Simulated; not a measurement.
# Li4Cu4Tb3, PBE: a self-consistent calculation at fixed positions

Program: an electronic-structure code (development build), plane waves with its own PAW datasets. The cell is a known structure type with other elements put in, then strained and with its atoms displaced. It was generated, and needn't be a real material.

## Input

Lengths are in Å, energies in eV and positions fractional. Keys for the starting density, mixing and convergence are left out.

```yaml
crystal:
  lattice:
    - [0.024789, -0.044011, 4.061657]
    - [-0.048387, -6.396631, 0.069675]
    - [6.908574, 3.271052, -2.024521]
  atoms:
    - { symbol: Li, position: [0.187728, 0.733573, 0.424562] }
    - { symbol: Li, position: [0.749699, 0.293993, 0.565114] }
    - { symbol: Cu, position: [0.358555, 0.138304, 0.682579] }
    - { symbol: Cu, position: [0.662012, 0.844353, 0.343512] }
    - { symbol: Cu, position: [0.306643, 0.515313, 0.653832] }
    - { symbol: Cu, position: [0.665163, 0.500285, 0.337291] }
    - { symbol: Li, position: [0.490335, 0.836305, 0.003887] }
    - { symbol: Li, position: [0.522123, 0.171808, 0.001505] }
    - { symbol: Tb, position: [0.117277, 0.137587, 0.246437] }
    - { symbol: Tb, position: [0.873169, 0.8747, 0.741042] }
    - { symbol: Tb, position: [0.991718, 0.485906, 0.975939] }
kpoints:
  mp_grid: { grid: [5, 3, 3], shift: [0.0, 0.5, 0.5] }
magnetization:
  spin_polarized: false
scf:
  occupations: { method: fermi_dirac }
  lower_state_search: "off"
hamiltonian:
  pseudopotentials: { kind: paw }
  xc: pbe
basis:
  ecutwfc: 420
```

## Result

- Free energy: -57134.0427 eV per cell, -5194.0039 eV per atom (its zero depends on the PAW datasets)
- Energy extrapolated to zero smearing: -57132.7857 eV per cell
- Valence electrons: 145
- k-points at the start of the run: 23
- Spin: not polarised

Electrons near each atom are the smooth valence density's integral over a sphere (radii in Å: Li 1.40, Cu 1.40, Tb 1.40). The spheres may overlap, only waves up to 11 Å⁻¹ are summed, and the values aren't ionic charges.

| Atom | Electrons |
|---|---|
| Li 1 | 3.26 |
| Li 2 | 3.15 |
| Cu 3 | 18.57 |
| Cu 4 | 18.66 |
| Cu 5 | 18.55 |
| Cu 6 | 18.68 |
| Li 7 | 3.08 |
| Li 8 | 3.21 |
| Tb 9 | 16.94 |
| Tb 10 | 16.98 |
| Tb 11 | 16.88 |

Long-wave Fourier components of the smooth valence density, as its integral over the cell times exp(-iG·r), in electrons:

| h k l | d, Å | Re | Im |
|---|---|---|---|
| 0 0 1 | 6.896 | -20.2 | 3.19 |
| 0 1 -1 | 5.835 | -5.49 | -7.04 |
| 0 1 0 | 5.768 | -6.45 | 0.61 |
| 1 0 0 | 3.908 | -2.27 | 1.66 |
| 1 0 -1 | 3.882 | -1.54 | -2.53 |
| 0 1 -2 | 3.760 | -4.77 | 5.94 |
| 0 1 1 | 3.706 | 0.46 | -4.13 |
| 1 1 -1 | 3.462 | 36.2 | -0.14 |
| 0 0 2 | 3.448 | -35.4 | 3.86 |
| 1 -1 0 | 3.395 | 27.3 | 1.63 |
| 0 2 -1 | 3.197 | -1.23 | -4.98 |
| 1 1 0 | 3.097 | -25.9 | -0.30 |
| 1 1 -2 | 3.091 | -23.4 | 5.15 |
| 1 -1 1 | 3.068 | -18.4 | -8.97 |

This state isn't known to be the ground state.
